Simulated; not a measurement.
# Se4Ru3, PBE0: a self-consistent calculation at fixed positions

Program: an electronic-structure code (development build), plane waves with its own PAW datasets. The cell is a known structure type with other elements put in, at an estimated volume. It was generated, and needn't be a real material.

## Input

Lengths are in Å, energies in eV and positions fractional. Keys for the starting density, mixing and convergence are left out.

```yaml
crystal:
  lattice:
    - [0.0, 3.61843, 0.0]
    - [6.040962, -1.809215, 0.0]
    - [3.04318, 0.0, -5.417337]
  atoms:
    - { symbol: Se, position: [0.6181, 0.2362, 0.041] }
    - { symbol: Se, position: [0.3819, 0.7638, 0.959] }
    - { symbol: Se, position: [0.1346, 0.2692, 0.54] }
    - { symbol: Se, position: [0.8654, 0.7308, 0.46] }
    - { symbol: Ru, position: [0.5, 0.0, 0.5] }
    - { symbol: Ru, position: [0.7567, 0.5134, 0.222] }
    - { symbol: Ru, position: [0.2433, 0.4866, 0.778] }
kpoints:
  mp_grid: { grid: [4, 2, 2], shift: [0, 0, 0] }
magnetization:
  spin_polarized: false
scf:
  occupations: { method: fermi_dirac }
hamiltonian:
  pseudopotentials: { kind: paw }
  xc: pbe0
basis:
  ecutwfc: 420
```

## Result

The hybrid ran on the mesh above. Its free energy and density were then corrected to a 5×4×4 mesh, by adding the change that a PBE run showed between the two meshes.

- Free energy: -39523.3747 eV per cell, -5646.1964 eV per atom (its zero depends on the PAW datasets)
- Valence electrons: 112
- k-points at the start of the run: 12
- Spin: not polarised

Electrons near each atom are the smooth valence density's integral over a sphere (radii in Å: Se 1.40, Ru 1.40). The spheres may overlap, only waves up to 11 Å⁻¹ are summed, and the values aren't ionic charges.

| Atom | Electrons |
|---|---|
| Se 1 | 15.37 |
| Se 2 | 15.37 |
| Se 3 | 15.34 |
| Se 4 | 15.34 |
| Ru 5 | 15.41 |
| Ru 6 | 15.54 |
| Ru 7 | 15.54 |

Long-wave Fourier components of the smooth valence density, as its integral over the cell times exp(-iG·r), in electrons:

| h k l | d, Å | Re | Im |
|---|---|---|---|
| 0 0 1 | 5.417 | -8.77 | 0.00 |
| 0 1 1 | 5.286 | -10.5 | 0.00 |
| 0 1 0 | 5.267 | -14.3 | 0.00 |
| 1 0 0 | 3.422 | -11.5 | 0.00 |
| 1 -1 0 | 3.422 | -11.5 | 0.00 |
| 1 0 1 | 3.127 | 7.67 | 0.00 |
| 1 -1 -1 | 3.127 | 7.69 | 0.00 |
| 0 1 2 | 3.106 | 7.07 | 0.00 |
| 0 1 -1 | 3.094 | -10.5 | 0.00 |
| 0 2 1 | 3.021 | -12.1 | 0.00 |
| 0 0 2 | 2.709 | 27.6 | 0.00 |
| 1 0 -1 | 2.705 | -42.9 | 0.00 |
| 1 -1 1 | 2.705 | -42.9 | 0.00 |
| 1 1 1 | 2.672 | 26.0 | 0.00 |

This state isn't known to be the ground state.
